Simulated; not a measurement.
# Zr3Ga2, r2SCAN: a self-consistent calculation at fixed positions

Program: an electronic-structure code (development build), plane waves with its own PAW datasets. The cell is a known structure type with other elements put in, at an estimated volume. It was generated, and needn't be a real material.

## Input

Lengths are in Å, energies in eV and positions fractional. Keys for the starting density, mixing and convergence are left out.

```yaml
crystal:
  lattice:
    - [2.313468, 4.007041, 0.0]
    - [-2.313468, 4.007041, 0.0]
    - [-2.313468, 1.335677, 4.907709]
  atoms:
    - { symbol: Zr, position: [0.405, 0.19, 0.215] }
    - { symbol: Zr, position: [0.595, 0.81, 0.785] }
    - { symbol: Zr, position: [0.0, 0.0, 0.0] }
    - { symbol: Ga, position: [0.8013, 0.3974, 0.4039] }
    - { symbol: Ga, position: [0.1987, 0.6026, 0.5961] }
kpoints:
  mp_grid: { grid: [5, 5, 4], shift: [0.0, 0.0, 0.0] }
magnetization:
  spin_polarized: false
scf:
  occupations: { method: fermi_dirac, width: 0.0213 }
  lower_state_search: "off"
hamiltonian:
  pseudopotentials: { kind: paw }
  xc: r2scan
basis:
  ecutwfc: 500
```

## Result

- Free energy: -20165.3903 eV per cell, -4033.0781 eV per atom (its zero depends on the PAW datasets)
- Energy extrapolated to zero smearing: -20165.3876 eV per cell
- Valence electrons: 62
- k-points at the start of the run: 33
- Spin: not polarised

Electrons near each atom are the smooth valence density's integral over a sphere (radii in Å: Zr 1.40, Ga 1.40). The spheres may overlap, only waves up to 11 Å⁻¹ are summed, and the values aren't ionic charges.

| Atom | Electrons |
|---|---|
| Zr 1 | 10.30 |
| Zr 2 | 10.30 |
| Zr 3 | 10.40 |
| Ga 4 | 12.14 |
| Ga 5 | 12.14 |

Long-wave Fourier components of the smooth valence density, as its integral over the cell times exp(-iG·r), in electrons:

| h k l | d, Å | Re | Im |
|---|---|---|---|
| 0 0 1 | 4.908 | -5.29 | 0.00 |
| 1 1 0 | 3.866 | 1.54 | 0.00 |
| 0 1 1 | 3.866 | 1.53 | 0.00 |
| 1 0 0 | 3.866 | 1.54 | 0.00 |
| 0 1 0 | 3.519 | -3.61 | 0.00 |
| 1 1 1 | 3.519 | -3.62 | 0.00 |
| 1 0 -1 | 3.519 | -3.62 | 0.00 |
| 1 1 -1 | 2.711 | 2.41 | 0.00 |
| 0 1 2 | 2.711 | 2.40 | 0.00 |
| 1 0 1 | 2.711 | 2.41 | 0.00 |
| 0 0 2 | 2.454 | 2.14 | 0.00 |
| 0 1 -1 | 2.373 | 28.5 | 0.00 |
| 1 0 -2 | 2.373 | 28.5 | 0.00 |
| 1 1 2 | 2.373 | 28.5 | 0.00 |

This state isn't known to be the ground state.
